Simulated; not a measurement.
# Ca2IP, a composed functional: a self-consistent calculation at fixed positions

Program: an electronic-structure code (development build), plane waves with its own PAW datasets. The cell matches entry 1538036 of the Crystallography Open Database, at 0.974 times its volume per atom.

## Input

Lengths are in Å, energies in eV and positions fractional. Keys for the starting density, mixing and convergence are left out.

```yaml
crystal:
  lattice:
    - [4.272171, 0.0, 0.0]
    - [-2.136085, 3.699809, 0.0]
    - [-2.136085, 1.23327, 7.331749]
  atoms:
    - { symbol: Ca, position: [0.2297, 0.7703, 0.6891] }
    - { symbol: Ca, position: [0.7703, 0.2297, 0.3109] }
    - { symbol: I, position: [0.0, 0.0, 0.0] }
    - { symbol: P, position: [0.5, 0.5, 0.5] }
kpoints:
  mp_grid: { grid: [5, 5, 3], shift: [0.0, 0.0, 0.0] }
magnetization:
  spin_polarized: false
scf:
  occupations: { method: fermi_dirac }
  lower_state_search: "off"
hamiltonian:
  pseudopotentials: { kind: paw }
  xc: { exchange: r2scan, correlation: pbesol }
basis:
  ecutwfc: 500
```

## Result

- Free energy: -11956.6177 eV per cell, -2989.1544 eV per atom (its zero depends on the PAW datasets)
- Energy extrapolated to zero smearing: -11956.6177 eV per cell
- Valence electrons: 42
- k-points at the start of the run: 24
- Spin: not polarised

Electrons near each atom are the smooth valence density's integral over a sphere (radii in Å: Ca 1.40, I 1.40, P 1.39). The spheres may overlap, only waves up to 11 Å⁻¹ are summed, and the values aren't ionic charges.

| Atom | Electrons |
|---|---|
| Ca 1 | 8.42 |
| Ca 2 | 8.42 |
| I 3 | 15.18 |
| P 4 | 4.65 |

Long-wave Fourier components of the smooth valence density, as its integral over the cell times exp(-iG·r), in electrons:

| h k l | d, Å | Re | Im |
|---|---|---|---|
| 0 0 1 | 7.332 | 4.33 | 0.00 |
| 0 0 2 | 3.666 | 5.29 | 0.00 |
| 1 0 0 | 3.649 | 10.6 | 0.00 |
| 0 1 0 | 3.649 | 10.6 | 0.00 |
| 1 -1 -1 | 3.649 | 10.6 | 0.00 |
| 1 0 -1 | 3.507 | 1.90 | 0.00 |
| 0 1 1 | 3.507 | 1.90 | 0.00 |
| 1 -1 0 | 3.507 | 1.90 | 0.00 |
| 0 1 -1 | 3.070 | 22.3 | 0.00 |
| 1 0 1 | 3.070 | 22.3 | 0.00 |
| 1 -1 -2 | 3.070 | 22.3 | 0.00 |
| 0 1 2 | 2.832 | 14.4 | 0.00 |
| 1 0 -2 | 2.832 | 14.4 | 0.00 |
| 1 -1 1 | 2.832 | 14.4 | 0.00 |

This state isn't known to be the ground state.
